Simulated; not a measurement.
# FeO3La, HSE06: a self-consistent calculation at fixed positions

Program: an electronic-structure code (development build), plane waves with its own PAW datasets. The cell is strained, with displaced atoms. It was generated, and needn't be a real material.

## Input

Lengths are in Å, energies in eV and positions fractional. Keys for the starting density, mixing and convergence are left out.

```yaml
crystal:
  lattice:
    - [3.776777, 0.11922, -0.07192]
    - [0.11922, 4.043666, 0.089704]
    - [-0.07192, 0.089704, 3.942843]
  atoms:
    - { symbol: Fe, position: [0.521642, 0.497251, 0.504862], spin: 4.0 }
    - { symbol: O, position: [0.482354, 0.478864, 0.949102] }
    - { symbol: O, position: [0.95432, 0.474591, 0.509223] }
    - { symbol: O, position: [0.506684, 0.021808, 0.390409] }
    - { symbol: La, position: [0.082879, 0.974699, 0.00443] }
kpoints:
  mp_grid: { grid: [5, 5, 5], shift: [0, 0, 0] }
magnetization:
  spin_polarized: true
scf:
  occupations: { method: fermi_dirac }
hamiltonian:
  pseudopotentials: { kind: paw }
  xc: hse06
basis:
  ecutwfc: 420
```

## Result

- Free energy: -12438.7689 eV per cell, -2487.7538 eV per atom (its zero depends on the PAW datasets)
- Energy extrapolated to zero smearing: -12438.7687 eV per cell
- Valence electrons: 45
- k-points at the start of the run: 63
- Spin: collinear
- Total spin moment of the cell: about 5.0 μB

Electrons near each atom are the smooth valence density's integral over a sphere (radii in Å: Fe 1.40, O 0.95, La 1.40). The spheres may overlap, only waves up to 11 Å⁻¹ are summed, and the values aren't ionic charges. The spin moments are the program's own, from other spheres that don't overlap.

| Atom | Electrons | Spin moment, μB |
|---|---|---|
| Fe 1 | 17.07 | 3.52 |
| O 2 | 5.82 | 0.22 |
| O 3 | 5.89 | 0.26 |
| O 4 | 5.78 | 0.18 |
| La 5 | 8.19 | 0.01 |

Long-wave Fourier components of the smooth valence density, as its integral over the cell times exp(-iG·r), in electrons:

| h k l | d, Å | Re | Im |
|---|---|---|---|
| 0 1 0 | 4.035 | -12.1 | -1.53 |
| 0 0 1 | 3.938 | -11.1 | -1.16 |
| 1 0 0 | 3.769 | -12.8 | 0.03 |
| 0 1 1 | 2.886 | 11.3 | -3.54 |
| 1 1 0 | 2.844 | 10.1 | -2.67 |
| 1 0 -1 | 2.778 | 8.60 | -6.27 |
| 0 1 -1 | 2.754 | 11.1 | 6.09 |
| 1 -1 0 | 2.673 | 8.68 | -4.65 |
| 1 0 1 | 2.671 | 8.50 | -3.61 |
| 1 1 1 | 2.309 | 2.47 | 5.75 |
| 1 1 -1 | 2.302 | 2.01 | -1.22 |
| 1 -1 -1 | 2.274 | 2.43 | -2.76 |
| 1 -1 1 | 2.153 | 1.58 | 4.10 |
| 0 2 0 | 2.017 | 18.8 | 1.68 |

This state isn't known to be the ground state. A hybrid can settle in a wrong state on a partly filled d or f shell, so these values are doubtful.
